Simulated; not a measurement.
# Si4Ni6La2, PBE: a self-consistent calculation at fixed positions

Program: an electronic-structure code (development build), plane waves with its own PAW datasets. The cell is disordered. It was generated, and needn't be a real material.

## Input

Lengths are in Å, energies in eV and positions fractional. Keys for the starting density, mixing and convergence are left out.

```yaml
crystal:
  lattice:
    - [6.470728, -0.115221, -0.849564]
    - [0.943321, 4.829959, 4.231807]
    - [1.249098, -1.908969, 4.773718]
  atoms:
    - { symbol: Si, position: [0.882953, 0.045339, 0.081307] }
    - { symbol: Si, position: [0.481122, 0.532142, 0.557397] }
    - { symbol: Si, position: [0.834565, 0.348767, 0.192545] }
    - { symbol: Si, position: [0.124662, 0.490938, 0.302916] }
    - { symbol: Ni, position: [0.208161, 0.291066, 0.008817] }
    - { symbol: Ni, position: [0.919218, 0.72066, 0.987737] }
    - { symbol: Ni, position: [0.606617, 0.921002, 0.400853] }
    - { symbol: Ni, position: [0.582529, 0.250683, 0.945994] }
    - { symbol: Ni, position: [0.816051, 0.551392, 0.671635] }
    - { symbol: Ni, position: [0.941486, 0.204987, 0.624772] }
    - { symbol: La, position: [0.164324, 0.862803, 0.461798] }
    - { symbol: La, position: [0.476049, 0.717976, 0.978943] }
kpoints:
  mp_grid: { grid: [3, 3, 4], shift: [0.0, 0.5, 0.5] }
magnetization:
  spin_polarized: false
scf:
  occupations: { method: fermi_dirac }
  lower_state_search: "off"
hamiltonian:
  pseudopotentials: { kind: paw }
  xc: pbe
basis:
  ecutwfc: 420
```

## Result

- Free energy: -50082.4665 eV per cell, -4173.5389 eV per atom (its zero depends on the PAW datasets)
- Energy extrapolated to zero smearing: -50082.3183 eV per cell
- Valence electrons: 146
- k-points at the start of the run: 18
- Spin: not polarised

Electrons near each atom are the smooth valence density's integral over a sphere (radii in Å: Si 1.40, Ni 1.38, La 1.40). The spheres may overlap, only waves up to 11 Å⁻¹ are summed, and the values aren't ionic charges.

| Atom | Electrons |
|---|---|
| Si 1 | 3.85 |
| Si 2 | 3.46 |
| Si 3 | 3.71 |
| Si 4 | 3.66 |
| Ni 5 | 17.54 |
| Ni 6 | 17.83 |
| Ni 7 | 17.61 |
| Ni 8 | 17.77 |
| Ni 9 | 17.71 |
| Ni 10 | 17.83 |
| La 11 | 8.43 |
| La 12 | 8.38 |

Long-wave Fourier components of the smooth valence density, as its integral over the cell times exp(-iG·r), in electrons:

| h k l | d, Å | Re | Im |
|---|---|---|---|
| 1 0 0 | 6.478 | 12.6 | 25.7 |
| 0 1 0 | 6.070 | -4.92 | -7.54 |
| 0 0 1 | 4.916 | 15.2 | 15.9 |
| 0 1 1 | 4.716 | -3.80 | -30.7 |
| 1 1 0 | 4.435 | -22.0 | -2.79 |
| 1 -1 0 | 4.423 | -0.13 | -1.82 |
| 1 0 1 | 4.151 | -19.5 | 1.94 |
| 1 1 1 | 4.033 | 4.84 | 39.5 |
| 1 0 -1 | 3.717 | 10.5 | -25.8 |
| 1 -1 -1 | 3.625 | 1.97 | -24.5 |
| 0 1 -1 | 3.295 | -25.6 | 5.33 |
| 2 0 0 | 3.239 | 9.65 | -2.30 |
| 0 2 1 | 3.118 | -22.5 | -12.9 |
| 0 2 0 | 3.035 | -33.4 | 0.20 |

This state isn't known to be the ground state.
